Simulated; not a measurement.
# I4Tb2Ge2NiEu3SnO, r2SCAN +U: a self-consistent calculation at fixed positions

Program: an electronic-structure code (development build), plane waves with its own PAW datasets. The cell is a stack of two films. It was generated, and needn't be a real material.

## Input

Lengths are in Å, energies in eV and positions fractional. Keys for the starting density, mixing and convergence are left out.

```yaml
crystal:
  lattice:
    - [4.93317, 0.051929, 0.07555]
    - [0.051929, 4.880546, -0.164832]
    - [0.265058, -0.578293, 17.29742]
  atoms:
    - { symbol: I, position: [0.195293, 0.912745, 0.246599] }
    - { symbol: I, position: [0.685467, 0.4412, 0.224329] }
    - { symbol: I, position: [0.230673, 0.968394, 0.422204] }
    - { symbol: I, position: [0.628266, 0.468974, 0.413105] }
    - { symbol: Tb, position: [0.183071, 0.459717, 0.072076] }
    - { symbol: Tb, position: [0.194916, 0.411274, 0.576622] }
    - { symbol: Ge, position: [0.718586, 0.978613, 0.538632] }
    - { symbol: Ge, position: [0.679856, 0.968299, 0.111815] }
    - { symbol: Ni, position: [0.170642, 0.445286, 0.314121] }
    - { symbol: Eu, position: [0.349829, 0.022108, 0.746186] }
    - { symbol: Eu, position: [0.864439, 0.006491, 0.904263] }
    - { symbol: Eu, position: [0.283951, 0.523771, 0.899092] }
    - { symbol: Sn, position: [0.852804, 0.502703, 0.748245] }
    - { symbol: O, position: [0.311667, 0.021078, 0.901172] }
kpoints:
  mp_grid: { grid: [4, 4, 1], shift: [0.5, 0.5, 0.0] }
magnetization:
  spin_polarized: false
scf:
  occupations: { method: fermi_dirac, width: 0.0624 }
hamiltonian:
  pseudopotentials: { kind: paw }
  xc: r2scan
  hubbard:
    projectors: all-electron-ortho-atomic
    sites:
      - { species: Eu, l: f, u_eff: 2.73 }
      - { species: Ni, l: d, u_eff: 5.73 }
      - { species: Tb, l: f, u_eff: 3.45 }
basis:
  ecutwfc: 500
```

## Result

- Free energy: -97386.0322 eV per cell, -6956.1452 eV per atom (its zero depends on the PAW datasets)
- Energy extrapolated to zero smearing: -97385.8688 eV per cell
- Valence electrons: 223
- k-points at the start of the run: 8
- Spin: not polarised

Electrons near each atom are the smooth valence density's integral over a sphere (radii in Å: I 1.40, Tb 1.40, Ge 1.40, Ni 1.38, Eu 1.40, Sn 1.40, O 0.95). The spheres may overlap, only waves up to 11 Å⁻¹ are summed, and the values aren't ionic charges.

| Atom | Electrons |
|---|---|
| I 1 | 15.14 |
| I 2 | 15.06 |
| I 3 | 15.14 |
| I 4 | 15.09 |
| Tb 5 | 16.61 |
| Tb 6 | 16.58 |
| Ge 7 | 12.53 |
| Ge 8 | 12.55 |
| Ni 9 | 17.37 |
| Eu 10 | 14.61 |
| Eu 11 | 14.74 |
| Eu 12 | 14.79 |
| Sn 13 | 12.24 |
| O 14 | 5.67 |

Eigenvalues of the Hubbard occupation matrices (for one spin):

- Tb 5 4f: 0.01 0.01 0.20 1.00 1.00 1.00 1.00
- Tb 6 4f: 0.01 0.02 0.16 1.00 1.00 1.00 1.00
- Ni 9 3d: 0.74 0.95 0.96 0.97 0.98
- Eu 10 4f: 0.00 0.00 0.01 0.23 1.00 1.00 1.00
- Eu 11 4f: 0.01 0.01 0.01 0.17 0.99 1.00 1.00
- Eu 12 4f: 0.00 0.01 0.01 0.18 0.99 1.00 1.00

Long-wave Fourier components of the smooth valence density, as its integral over the cell times exp(-iG·r), in electrons:

| h k l | d, Å | Re | Im |
|---|---|---|---|
| 0 0 1 | 17.262 | -4.21 | -18.2 |
| 0 0 2 | 8.631 | -8.33 | 20.4 |
| 0 0 3 | 5.754 | -14.9 | 8.48 |
| 1 0 0 | 4.931 | 6.08 | -33.4 |
| 0 1 0 | 4.871 | -12.8 | -11.9 |
| 1 0 1 | 4.781 | 2.17 | 3.07 |
| 0 1 -1 | 4.773 | 2.33 | -9.83 |
| 1 0 -1 | 4.702 | 8.98 | 0.49 |
| 0 1 1 | 4.607 | 5.34 | 21.4 |
| 0 1 -2 | 4.371 | 13.1 | -2.42 |
| 1 0 2 | 4.341 | 14.9 | 4.06 |
| 0 0 4 | 4.315 | -2.98 | -4.64 |
| 1 0 -2 | 4.224 | -18.7 | 2.18 |
| 0 1 2 | 4.125 | 5.09 | -0.84 |

A later search on this cell and these settings reached a lower state, so the state above isn't the ground state.
